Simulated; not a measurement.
# NiSbMn, PBE: a self-consistent calculation at fixed positions

Program: an electronic-structure code (development build), plane waves with its own PAW datasets. The cell is a known structure type with other elements put in, at an estimated volume, with no exact symmetry. It was generated, and needn't be a real material.

## Input

Lengths are in Å, energies in eV and positions fractional. Keys for the starting density, mixing and convergence are left out.

```yaml
crystal:
  lattice:
    - [-0.000108, 2.968141, 3.007974]
    - [3.004597, -0.020061, 3.027927]
    - [2.999582, 2.98308, -0.015046]
  atoms:
    - { symbol: Ni, position: [0.27268, 0.268922, 0.248139], spin: 1.92, spin_axis: [0.69095, 0.69738, 0.19039] }
    - { symbol: Sb, position: [0.443142, 0.444166, 0.636539] }
    - { symbol: Mn, position: [0.876987, 0.025286, 0.090596], spin: 4.33, spin_axis: [-0.83699, 0.24579, -0.4889] }
kpoints:
  mp_grid: { grid: [5, 5, 5], shift: [0.0, 0.5, 0.5] }
magnetization:
  noncollinear: true
  spin_orbit: false
scf:
  occupations: { method: methfessel_paxton, width: 0.1555 }
hamiltonian:
  pseudopotentials: { kind: paw }
  xc: pbe
basis:
  ecutwfc: 420
```

## Result

The moments were held by a constraint that the input above leaves out: spin_locking {"lock_directions": true}.

- Free energy: -16221.7093 eV per cell, -5407.2364 eV per atom (its zero depends on the PAW datasets)
- Energy extrapolated to zero smearing: -16221.7101 eV per cell
- Valence electrons: 48
- k-points at the start of the run: 63
- Spin: spinor wavefunctions
- Total spin moment of the cell: about (-3.3, 1.0, -1.9) μB

Electrons near each atom are the smooth valence density's integral over a sphere (radii in Å: Ni 1.38, Sb 1.40, Mn 1.40). The spheres may overlap, only waves up to 11 Å⁻¹ are summed, and the values aren't ionic charges. The spin moments are the program's own, under a smooth weight round each atom that overlaps its neighbours', so an atom can show some of a neighbour's spin and they needn't add up to the total.

| Atom | Electrons | Spin moment (x, y, z), μB |
|---|---|---|
| Ni 1 | 18.31 | -0.08, 0.02, -0.05 |
| Sb 2 | 13.43 | 0.01, 0.00, 0.01 |
| Mn 3 | 14.40 | -2.98, 0.87, -1.74 |

Long-wave Fourier components of the smooth valence density, as its integral over the cell times exp(-iG·r), in electrons:

| h k l | d, Å | Re | Im |
|---|---|---|---|
| 0 1 0 | 3.486 | 0.02 | -19.7 |
| 0 0 1 | 3.479 | 3.21 | -13.1 |
| 1 0 0 | 3.456 | -3.40 | -9.99 |
| 1 1 1 | 3.455 | 5.00 | 16.1 |
| 1 1 0 | 3.025 | 2.05 | 15.4 |
| 0 1 1 | 3.002 | 1.88 | -9.79 |
| 1 0 1 | 2.986 | 4.32 | -0.34 |
| 0 1 -1 | 2.138 | 20.5 | 7.62 |
| 1 2 1 | 2.133 | 24.5 | -3.62 |
| 1 0 -1 | 2.129 | 14.8 | 11.9 |
| 1 -1 0 | 2.119 | 21.9 | 6.14 |
| 1 1 2 | 2.115 | 20.8 | -11.8 |
| 2 1 1 | 2.113 | 21.6 | 2.87 |
| 1 2 0 | 1.828 | 7.33 | 7.36 |
